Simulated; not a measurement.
# Al3Yb2As2, r2SCAN: a self-consistent calculation at fixed positions

Program: an electronic-structure code (development build), plane waves with its own PAW datasets. The cell is a known structure type with other elements put in, at an estimated volume. It was generated, and needn't be a real material.

## Input

Lengths are in Å, energies in eV and positions fractional. Keys for the starting density, mixing and convergence are left out.

```yaml
crystal:
  lattice:
    - [0.0, 4.145358, 0.0]
    - [5.202962, -2.072679, 0.0]
    - [1.254869, 0.0, -6.661613]
  atoms:
    - { symbol: Al, position: [0.3052, 0.6104, 0.8659] }
    - { symbol: Al, position: [0.6948, 0.3896, 0.1341] }
    - { symbol: Yb, position: [0.61937, 0.23874, 0.67742] }
    - { symbol: Yb, position: [0.38063, 0.76126, 0.32258] }
    - { symbol: As, position: [0.0936, 0.1872, 0.3617] }
    - { symbol: As, position: [0.9064, 0.8128, 0.6383] }
    - { symbol: Al, position: [0.0, 0.0, 0.0] }
kpoints:
  mp_grid: { grid: [5, 4, 3], shift: [0.5, 0.0, 0.5] }
magnetization:
  spin_polarized: false
scf:
  occupations: { method: fermi_dirac }
  lower_state_search: standard
hamiltonian:
  pseudopotentials: { kind: paw }
  xc: r2scan
basis:
  ecutwfc: 500
```

## Result

- Free energy: -38966.0291 eV per cell, -5566.5756 eV per atom (its zero depends on the PAW datasets)
- Energy extrapolated to zero smearing: -38965.9516 eV per cell
- Valence electrons: 87
- k-points at the start of the run: 31
- Spin: not polarised

Electrons near each atom are the smooth valence density's integral over a sphere (radii in Å: Al 1.40, Yb 1.40, As 1.40). The spheres may overlap, only waves up to 11 Å⁻¹ are summed, and the values aren't ionic charges.

| Atom | Electrons |
|---|---|
| Al 1 | 1.97 |
| Al 2 | 1.97 |
| Yb 3 | 22.09 |
| Yb 4 | 22.09 |
| As 5 | 14.29 |
| As 6 | 14.29 |
| Al 7 | 1.92 |

Long-wave Fourier components of the smooth valence density, as its integral over the cell times exp(-iG·r), in electrons:

| h k l | d, Å | Re | Im |
|---|---|---|---|
| 0 0 1 | 6.662 | -31.7 | 0.00 |
| 0 1 0 | 5.113 | 11.8 | 0.00 |
| 0 1 1 | 4.476 | 9.40 | 0.00 |
| 1 0 0 | 3.842 | -7.66 | 0.00 |
| 1 -1 0 | 3.842 | -7.66 | 0.00 |
| 0 1 -1 | 3.736 | -22.9 | 0.00 |
| 1 0 1 | 3.433 | -29.8 | 0.00 |
| 1 -1 -1 | 3.433 | -29.8 | 0.00 |
| 0 0 2 | 3.331 | -24.3 | 0.00 |
| 1 0 -1 | 3.232 | 29.0 | 0.00 |
| 1 -1 1 | 3.232 | 29.0 | 0.00 |
| 0 1 2 | 3.062 | -10.3 | 0.00 |
| 1 1 0 | 2.633 | 15.8 | 0.00 |
| 1 -2 0 | 2.633 | 15.8 | 0.00 |

This state isn't known to be the ground state.
